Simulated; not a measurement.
# Pb2Pd4Pr4, PBE: a self-consistent calculation at fixed positions

Program: an electronic-structure code (development build), plane waves with its own PAW datasets. The cell is strained, with displaced atoms. It was generated, and needn't be a real material.

## Input

Lengths are in Å, energies in eV and positions fractional. Keys for the starting density, mixing and convergence are left out.

```yaml
crystal:
  lattice:
    - [7.910303, -0.025659, -0.045571]
    - [-0.025659, 7.945685, 0.043766]
    - [-0.022192, 0.021313, 3.882789]
  atoms:
    - { symbol: Pb, position: [0.992836, 0.002056, 0.985475] }
    - { symbol: Pb, position: [0.4992, 0.494663, 0.006328] }
    - { symbol: Pd, position: [0.364434, 0.886493, 0.996857] }
    - { symbol: Pd, position: [0.11282, 0.379026, 0.004356] }
    - { symbol: Pd, position: [0.618203, 0.121905, 0.00805] }
    - { symbol: Pd, position: [0.880561, 0.620009, 0.986754] }
    - { symbol: Pr, position: [0.173423, 0.678005, 0.507337] }
    - { symbol: Pr, position: [0.326988, 0.178212, 0.510587] }
    - { symbol: Pr, position: [0.827337, 0.326176, 0.509697] }
    - { symbol: Pr, position: [0.673437, 0.821868, 0.511411] }
kpoints:
  mp_grid: { grid: [3, 3, 5], shift: [0.0, 0.5, 0.5] }
magnetization:
  spin_polarized: false
scf:
  occupations: { method: fermi_dirac }
  lower_state_search: "off"
hamiltonian:
  pseudopotentials: { kind: paw }
  xc: pbe
basis:
  ecutwfc: 420
```

## Result

- Free energy: -79448.0694 eV per cell, -7944.8069 eV per atom (its zero depends on the PAW datasets)
- Energy extrapolated to zero smearing: -79447.1718 eV per cell
- Valence electrons: 152
- k-points at the start of the run: 23
- Spin: not polarised

Electrons near each atom are the smooth valence density's integral over a sphere (radii in Å: Pb 1.40, Pd 1.40, Pr 1.40). The spheres may overlap, only waves up to 11 Å⁻¹ are summed, and the values aren't ionic charges.

| Atom | Electrons |
|---|---|
| Pb 1 | 12.07 |
| Pb 2 | 12.07 |
| Pd 3 | 17.32 |
| Pd 4 | 17.34 |
| Pd 5 | 17.32 |
| Pd 6 | 17.35 |
| Pr 7 | 10.43 |
| Pr 8 | 10.43 |
| Pr 9 | 10.44 |
| Pr 10 | 10.40 |

Long-wave Fourier components of the smooth valence density, as its integral over the cell times exp(-iG·r), in electrons:

| h k l | d, Å | Re | Im |
|---|---|---|---|
| 0 1 0 | 7.945 | 0.11 | -1.19 |
| 1 0 0 | 7.910 | 1.62 | -0.27 |
| 1 -1 0 | 5.623 | -19.2 | -2.50 |
| 1 1 0 | 5.588 | -18.0 | -0.12 |
| 0 2 0 | 3.973 | 4.43 | 0.52 |
| 2 0 0 | 3.955 | 3.98 | 1.08 |
| 0 0 1 | 3.882 | 43.7 | 2.71 |
| 1 -2 0 | 3.559 | -17.1 | -1.13 |
| 2 -1 0 | 3.550 | 12.5 | 4.03 |
| 1 2 0 | 3.541 | 16.3 | 0.48 |
| 2 1 0 | 3.531 | -17.7 | -2.36 |
| 0 1 1 | 3.503 | -1.09 | -0.65 |
| 1 0 -1 | 3.501 | 1.64 | -2.15 |
| 0 1 -1 | 3.473 | 2.03 | -1.45 |

This state isn't known to be the ground state.
